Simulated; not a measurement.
# Br2O8Cu4As2, r2SCAN: a self-consistent calculation at fixed positions

Program: an electronic-structure code (development build), plane waves with its own PAW datasets. The cell is a known structure type with other elements put in, at an estimated volume. It was generated, and needn't be a real material.

## Input

Lengths are in Å, energies in eV and positions fractional. Keys for the starting density, mixing and convergence are left out.

```yaml
crystal:
  lattice:
    - [7.09173477, 0.0, 0.0]
    - [0.0, 6.79474167, 0.0]
    - [-0.09934797, 0.0, 5.08193856]
  atoms:
    - { symbol: Br, position: [0.2426, 0.25, 0.8376] }
    - { symbol: Br, position: [0.7574, 0.75, 0.1624] }
    - { symbol: O, position: [0.199, 0.5454, 0.3062] }
    - { symbol: O, position: [0.801, 0.0454, 0.6938] }
    - { symbol: O, position: [0.801, 0.4546, 0.6938] }
    - { symbol: O, position: [0.199, 0.9546, 0.3062] }
    - { symbol: Cu, position: [0.0, 0.0, 0.0] }
    - { symbol: Cu, position: [0.0, 0.5, 0.0] }
    - { symbol: O, position: [0.4496, 0.75, 0.6697] }
    - { symbol: O, position: [0.5504, 0.25, 0.3303] }
    - { symbol: O, position: [0.0636, 0.75, 0.7582] }
    - { symbol: O, position: [0.9364, 0.25, 0.2418] }
    - { symbol: Cu, position: [0.2735, 0.25, 0.3538] }
    - { symbol: Cu, position: [0.7265, 0.75, 0.6462] }
    - { symbol: As, position: [0.2471, 0.75, 0.5085] }
    - { symbol: As, position: [0.7529, 0.25, 0.4915] }
kpoints:
  mp_grid: { grid: [3, 3, 4], shift: [0.5, 0.5, 0.5] }
magnetization:
  spin_polarized: false
scf:
  occupations: { method: fermi_dirac }
  lower_state_search: "off"
hamiltonian:
  pseudopotentials: { kind: paw }
  xc: r2scan
basis:
  ecutwfc: 500
```

## Result

- Free energy: -46380.2414 eV per cell, -2898.7651 eV per atom (its zero depends on the PAW datasets)
- Energy extrapolated to zero smearing: -46380.0092 eV per cell
- Valence electrons: 168
- k-points at the start of the run: 12
- Spin: not polarised

Electrons near each atom are the smooth valence density's integral over a sphere (radii in Å: Br 1.40, O 0.95, Cu 1.40, As 1.40). The spheres may overlap, only waves up to 11 Å⁻¹ are summed, and the values aren't ionic charges.

| Atom | Electrons |
|---|---|
| Br 1 | 6.17 |
| Br 2 | 6.17 |
| O 3 | 5.72 |
| O 4 | 5.72 |
| O 5 | 5.72 |
| O 6 | 5.72 |
| Cu 7 | 18.38 |
| Cu 8 | 18.38 |
| O 9 | 5.80 |
| O 10 | 5.80 |
| O 11 | 5.65 |
| O 12 | 5.65 |
| Cu 13 | 18.47 |
| Cu 14 | 18.47 |
| As 15 | 16.07 |
| As 16 | 16.07 |

Long-wave Fourier components of the smooth valence density, as its integral over the cell times exp(-iG·r), in electrons:

| h k l | d, Å | Re | Im |
|---|---|---|---|
| 1 0 0 | 7.090 | 38.3 | 0.00 |
| 0 0 1 | 5.082 | -18.4 | 0.00 |
| 1 1 0 | 4.906 | -5.21 | 0.00 |
| 1 -1 0 | 4.906 | 5.21 | 0.00 |
| 1 0 -1 | 4.169 | 66.3 | 0.00 |
| 1 0 1 | 4.093 | 9.45 | 0.00 |
| 0 1 1 | 4.070 | -33.3 | 0.00 |
| 0 1 -1 | 4.070 | 33.3 | 0.00 |
| 1 1 -1 | 3.554 | -14.5 | 0.00 |
| 1 -1 -1 | 3.554 | 14.5 | 0.00 |
| 2 0 0 | 3.545 | -28.2 | 0.00 |
| 1 1 1 | 3.506 | -4.85 | 0.00 |
| 1 -1 1 | 3.506 | 4.85 | 0.00 |
| 0 2 0 | 3.397 | -30.8 | 0.00 |

This state isn't known to be the ground state.
